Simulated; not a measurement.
# F8V2, PBE: a self-consistent calculation at fixed positions

Program: an electronic-structure code (development build), plane waves with its own PAW datasets. The cell is strained, with displaced atoms. It was generated, and needn't be a real material.

## Input

Lengths are in Å, energies in eV and positions fractional. Keys for the starting density, mixing and convergence are left out.

```yaml
crystal:
  lattice:
    - [2.637519, 0.070905, -4.629671]
    - [0.186325, 5.373089, 0.029192]
    - [2.642003, 0.123025, 4.63176]
  atoms:
    - { symbol: F, position: [0.663647, 0.4219, 0.349932] }
    - { symbol: F, position: [0.833286, 0.900977, 0.654056] }
    - { symbol: F, position: [0.329787, 0.585117, 0.65525] }
    - { symbol: F, position: [0.163085, 0.066778, 0.341572] }
    - { symbol: V, position: [0.993381, 0.995255, 0.007944] }
    - { symbol: V, position: [0.49435, 0.490939, 0.9973] }
    - { symbol: F, position: [0.153968, 0.296203, 0.9055] }
    - { symbol: F, position: [0.323868, 0.796011, 0.074831] }
    - { symbol: F, position: [0.830325, 0.700794, 0.078669] }
    - { symbol: F, position: [0.671347, 0.197444, 0.92627] }
kpoints:
  mp_grid: { grid: [4, 4, 4], shift: [0.0, 0.0, 0.0] }
magnetization:
  spin_polarized: false
scf:
  occupations: { method: methfessel_paxton, width: 0.0177 }
  lower_state_search: "off"
hamiltonian:
  pseudopotentials: { kind: paw }
  xc: pbe
basis:
  ecutwfc: 420
```

## Result

- Free energy: -12295.9554 eV per cell, -1229.5955 eV per atom (its zero depends on the PAW datasets)
- Energy extrapolated to zero smearing: -12295.9556 eV per cell
- Valence electrons: 82
- k-points at the start of the run: 36
- Spin: not polarised

Electrons near each atom are the smooth valence density's integral over a sphere (radii in Å: F 0.96, V 1.40). The spheres may overlap, only waves up to 11 Å⁻¹ are summed, and the values aren't ionic charges.

| Atom | Electrons |
|---|---|
| F 1 | 6.77 |
| F 2 | 6.71 |
| F 3 | 6.79 |
| F 4 | 6.79 |
| V 5 | 14.55 |
| V 6 | 14.56 |
| F 7 | 6.71 |
| F 8 | 6.74 |
| F 9 | 6.72 |
| F 10 | 6.75 |

Long-wave Fourier components of the smooth valence density, as the integral over the cell of the density times exp(-iG·r), in electrons:

| h k l | d, Å | Re | Im |
|---|---|---|---|
| 0 1 0 | 5.362 | 0.02 | 1.21 |
| 1 0 -1 | 4.630 | 0.05 | 0.42 |
| 0 0 1 | 4.581 | 28.0 | 0.23 |
| 1 0 0 | 4.580 | 0.98 | 0.28 |
| 0 1 1 | 3.605 | 1.81 | -1.77 |
| 1 1 0 | 3.584 | 25.1 | 1.13 |
| 1 -1 -1 | 3.524 | 26.4 | 0.71 |
| 1 1 -1 | 3.486 | 26.2 | 2.99 |
| 1 -1 0 | 3.389 | 23.8 | -0.59 |
| 0 1 -1 | 3.372 | -0.90 | 0.50 |
| 0 2 0 | 2.681 | 8.47 | 1.64 |
| 1 0 -2 | 2.664 | -0.86 | 2.11 |
| 2 0 -1 | 2.663 | 17.4 | 1.36 |
| 1 0 1 | 2.635 | 0.73 | 0.11 |

This state isn't known to be the ground state.
